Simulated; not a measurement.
# Ni4O8H4, PBE +U: a self-consistent calculation at fixed positions

Program: an electronic-structure code (development build), plane waves with its own PAW datasets. The cell is a known structure type with other elements put in, at an estimated volume. It was generated, and needn't be a real material.

## Input

Lengths are in Å, energies in eV and positions fractional. Keys for the starting density, mixing and convergence are left out.

```yaml
crystal:
  lattice:
    - [9.24595024, 0.0, 0.0]
    - [0.0, 2.8083998, 0.0]
    - [0.0, 0.0, 4.27165048]
  atoms:
    - { symbol: Ni, position: [0.3556, 0.25, 0.55083], spin: 2.0 }
    - { symbol: Ni, position: [0.1444, 0.75, 0.05083], spin: 2.0 }
    - { symbol: Ni, position: [0.8556, 0.25, 0.94917], spin: 2.0 }
    - { symbol: Ni, position: [0.6444, 0.75, 0.44917], spin: 2.0 }
    - { symbol: O, position: [0.1927, 0.25, 0.3001] }
    - { symbol: O, position: [0.3073, 0.75, 0.8001] }
    - { symbol: O, position: [0.6927, 0.25, 0.1999] }
    - { symbol: O, position: [0.8073, 0.75, 0.6999] }
    - { symbol: O, position: [0.4437, 0.75, 0.3056] }
    - { symbol: O, position: [0.0563, 0.25, 0.8056] }
    - { symbol: O, position: [0.9437, 0.75, 0.1944] }
    - { symbol: O, position: [0.5563, 0.25, 0.6944] }
    - { symbol: H, position: [0.423767, 0.75, 0.09535] }
    - { symbol: H, position: [0.076233, 0.25, 0.59535] }
    - { symbol: H, position: [0.923767, 0.75, 0.40465] }
    - { symbol: H, position: [0.576233, 0.25, 0.90465] }
kpoints:
  mp_grid: { grid: [2, 6, 4], shift: [0.5, 0.5, 0.5] }
magnetization:
  spin_polarized: true
scf:
  occupations: { method: fermi_dirac, width: 0.0114 }
hamiltonian:
  pseudopotentials: { kind: paw }
  xc: pbe
  hubbard:
    projectors: all-electron-ortho-atomic
    sites: [{ species: Ni, l: d, u_eff: 1.22 }]
basis:
  ecutwfc: 420
```

## Result

- Free energy: -27950.8734 eV per cell, -1746.9296 eV per atom (its zero depends on the PAW datasets)
- Energy extrapolated to zero smearing: -27950.8715 eV per cell
- Valence electrons: 124
- k-points at the start of the run: 6
- Spin: collinear
- Total spin moment of the cell: about 4.0 μB

Electrons near each atom are the smooth valence density's integral over a sphere (radii in Å: Ni 1.38, O 0.95, H 0.66). The spheres may overlap, only waves up to 11 Å⁻¹ are summed, and the values aren't ionic charges. The spin moments are the program's own, from other spheres that don't overlap.

| Atom | Electrons | Spin moment, μB |
|---|---|---|
| Ni 1 | 19.11 | 0.83 |
| Ni 2 | 19.11 | 0.83 |
| Ni 3 | 19.11 | 0.83 |
| Ni 4 | 19.11 | 0.83 |
| O 5 | 5.77 | 0.04 |
| O 6 | 5.77 | 0.04 |
| O 7 | 5.77 | 0.04 |
| O 8 | 5.77 | 0.04 |
| O 9 | 5.98 | 0.03 |
| O 10 | 5.98 | 0.03 |
| O 11 | 5.98 | 0.03 |
| O 12 | 5.98 | 0.03 |
| H 13 | 1.22 | 0.00 |
| H 14 | 1.22 | 0.00 |
| H 15 | 1.22 | 0.00 |
| H 16 | 1.22 | 0.00 |

Long-wave Fourier components of the smooth valence density, as its integral over the cell times exp(-iG·r), in electrons:

| h k l | d, Å | Re | Im |
|---|---|---|---|
| 2 0 0 | 4.623 | -13.3 | 0.00 |
| 1 0 1 | 3.878 | 37.1 | 0.00 |
| 1 0 -1 | 3.878 | 37.1 | 0.00 |
| 2 0 1 | 3.137 | -15.9 | 0.00 |
| 2 0 -1 | 3.137 | 15.9 | 0.00 |
| 3 0 1 | 2.499 | -35.6 | 0.00 |
| 3 0 -1 | 2.499 | -35.6 | 0.00 |
| 2 1 0 | 2.400 | 25.3 | 0.00 |
| 2 -1 0 | 2.400 | -25.3 | 0.00 |
| 0 1 1 | 2.347 | 15.6 | 0.00 |
| 0 1 -1 | 2.347 | -15.6 | 0.00 |
| 4 0 0 | 2.312 | -37.5 | 0.00 |
| 1 1 1 | 2.275 | 37.5 | 0.00 |
| 1 1 -1 | 2.275 | 37.5 | 0.00 |

This state isn't known to be the ground state.
